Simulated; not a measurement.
# DyRe2, r2SCAN: a self-consistent calculation at fixed positions

Program: an electronic-structure code (development build), plane waves with its own PAW datasets. The cell is a known structure type with other elements put in, at an estimated volume. It was generated, and needn't be a real material.

## Input

Lengths are in Å, energies in eV and positions fractional. Keys for the starting density, mixing and convergence are left out.

```yaml
crystal:
  lattice:
    - [2.152148, 3.727626, 0.0]
    - [-2.152148, 3.727626, 0.0]
    - [0.0, 0.0, 3.10424]
  atoms:
    - { symbol: Dy, position: [0.0, 0.0, 0.0] }
    - { symbol: Re, position: [0.3333, 0.3334, 0.5] }
    - { symbol: Re, position: [0.6666, 0.6667, 0.5] }
kpoints:
  mp_grid: { grid: [5, 5, 6], shift: [0.0, 0.0, 0.0] }
magnetization:
  spin_polarized: false
scf:
  occupations: { method: fermi_dirac }
hamiltonian:
  pseudopotentials: { kind: paw }
  xc: r2scan
basis:
  ecutwfc: 500
```

## Result

- Free energy: -32373.0078 eV per cell, -10791.0026 eV per atom (its zero depends on the PAW datasets)
- Energy extrapolated to zero smearing: -32372.8533 eV per cell
- Valence electrons: 50
- k-points at the start of the run: 76 (the crystal's symmetry wasn't imposed)
- Spin: not polarised

Electrons near each atom are the smooth valence density's integral over a sphere (radii in Å: Dy 1.40, Re 1.40). The spheres may overlap, only waves up to 11 Å⁻¹ are summed, and the values aren't ionic charges.

| Atom | Electrons |
|---|---|
| Dy 1 | 18.36 |
| Re 2 | 14.08 |
| Re 3 | 14.08 |

Long-wave Fourier components of the smooth valence density, as its integral over the cell times exp(-iG·r), in electrons:

| h k l | d, Å | Re | Im |
|---|---|---|---|
| 1 0 0 | 3.728 | 4.46 | 0.00 |
| 0 1 0 | 3.728 | 4.46 | 0.00 |
| 1 1 0 | 3.728 | 4.46 | 0.00 |
| 0 0 1 | 3.104 | -4.29 | 0.00 |
| 0 1 1 | 2.385 | 16.6 | 0.00 |
| 0 1 -1 | 2.385 | 16.6 | 0.00 |
| 1 0 1 | 2.385 | 16.6 | 0.00 |
| 1 0 -1 | 2.385 | 16.6 | 0.00 |
| 1 1 1 | 2.385 | 16.6 | 0.00 |
| 1 1 -1 | 2.385 | 16.6 | 0.00 |
| 1 -1 0 | 2.152 | 19.6 | 0.01 |
| 2 1 0 | 2.152 | 19.6 | 0.00 |
| 1 2 0 | 2.152 | 19.6 | 0.00 |
| 2 0 0 | 1.864 | 4.07 | 0.00 |

This state isn't known to be the ground state.
